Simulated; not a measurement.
# Fe3Sn3, a composed functional: a self-consistent calculation at fixed positions

Program: an electronic-structure code (development build), plane waves with its own PAW datasets. The cell matches entry 1523159 of the Crystallography Open Database, at 0.974 times its volume per atom.

## Input

Lengths are in Å, energies in eV and positions fractional. Keys for the starting density, mixing and convergence are left out.

```yaml
crystal:
  lattice:
    - [5.251073, 0.0, 0.0]
    - [-2.625536, 4.547566, 0.0]
    - [0.0, 0.0, 4.442148]
  atoms:
    - { symbol: Fe, position: [0.5, 0.0, 0.0], spin: 4.0 }
    - { symbol: Fe, position: [0.5, 0.5, 0.0], spin: -4.0 }
    - { symbol: Fe, position: [0.0, 0.5, 0.0], spin: 4.0 }
    - { symbol: Sn, position: [0.3333, 0.6667, 0.5] }
    - { symbol: Sn, position: [0.6666, 0.3333, 0.5] }
    - { symbol: Sn, position: [0.0, 0.0, 0.0] }
kpoints:
  mp_grid: { grid: [4, 4, 4], shift: [0, 0, 0] }
magnetization:
  spin_polarized: true
scf:
  occupations: { method: fermi_dirac }
hamiltonian:
  pseudopotentials: { kind: paw }
  xc:
    exchange: pbe
    correlation: pbe
    exx: { coeff: 0.463, omega: 0.104 }
basis:
  ecutwfc: 420
```

## Result

- Free energy: -31530.8432 eV per cell, -5255.1405 eV per atom (its zero depends on the PAW datasets)
- Energy extrapolated to zero smearing: -31530.8367 eV per cell
- Valence electrons: 90
- k-points at the start of the run: 30
- Spin: collinear
- Total spin moment of the cell: about 7.9 μB

Electrons near each atom are the smooth valence density's integral over a sphere (radii in Å: Fe 1.40, Sn 1.40). The spheres may overlap, only waves up to 11 Å⁻¹ are summed, and the values aren't ionic charges. The spin moments are the program's own, from other spheres that don't overlap.

| Atom | Electrons | Spin moment, μB |
|---|---|---|
| Fe 1 | 15.79 | 3.07 |
| Fe 2 | 15.79 | 3.07 |
| Fe 3 | 15.79 | 3.07 |
| Sn 4 | 12.42 | -0.10 |
| Sn 5 | 12.42 | -0.10 |
| Sn 6 | 12.47 | -0.18 |

Long-wave Fourier components of the smooth valence density, as its integral over the cell times exp(-iG·r), in electrons:

| h k l | d, Å | Re | Im |
|---|---|---|---|
| 0 1 0 | 4.548 | -13.6 | 0.00 |
| 1 0 0 | 4.548 | -13.6 | 0.00 |
| 1 -1 0 | 4.548 | -13.6 | 0.00 |
| 0 0 1 | 4.442 | 30.1 | 0.00 |
| 0 1 1 | 3.178 | 5.31 | 0.00 |
| 0 1 -1 | 3.178 | 5.31 | 0.00 |
| 1 0 1 | 3.178 | 5.32 | 0.00 |
| 1 0 -1 | 3.178 | 5.32 | 0.00 |
| 1 -1 1 | 3.178 | 5.32 | 0.00 |
| 1 -1 -1 | 3.178 | 5.32 | 0.00 |
| 1 1 0 | 2.626 | 11.0 | 0.00 |
| 1 -2 0 | 2.626 | 11.0 | 0.00 |
| 2 -1 0 | 2.626 | 11.0 | 0.01 |
| 0 2 0 | 2.274 | 28.1 | 0.00 |

This state isn't known to be the ground state.
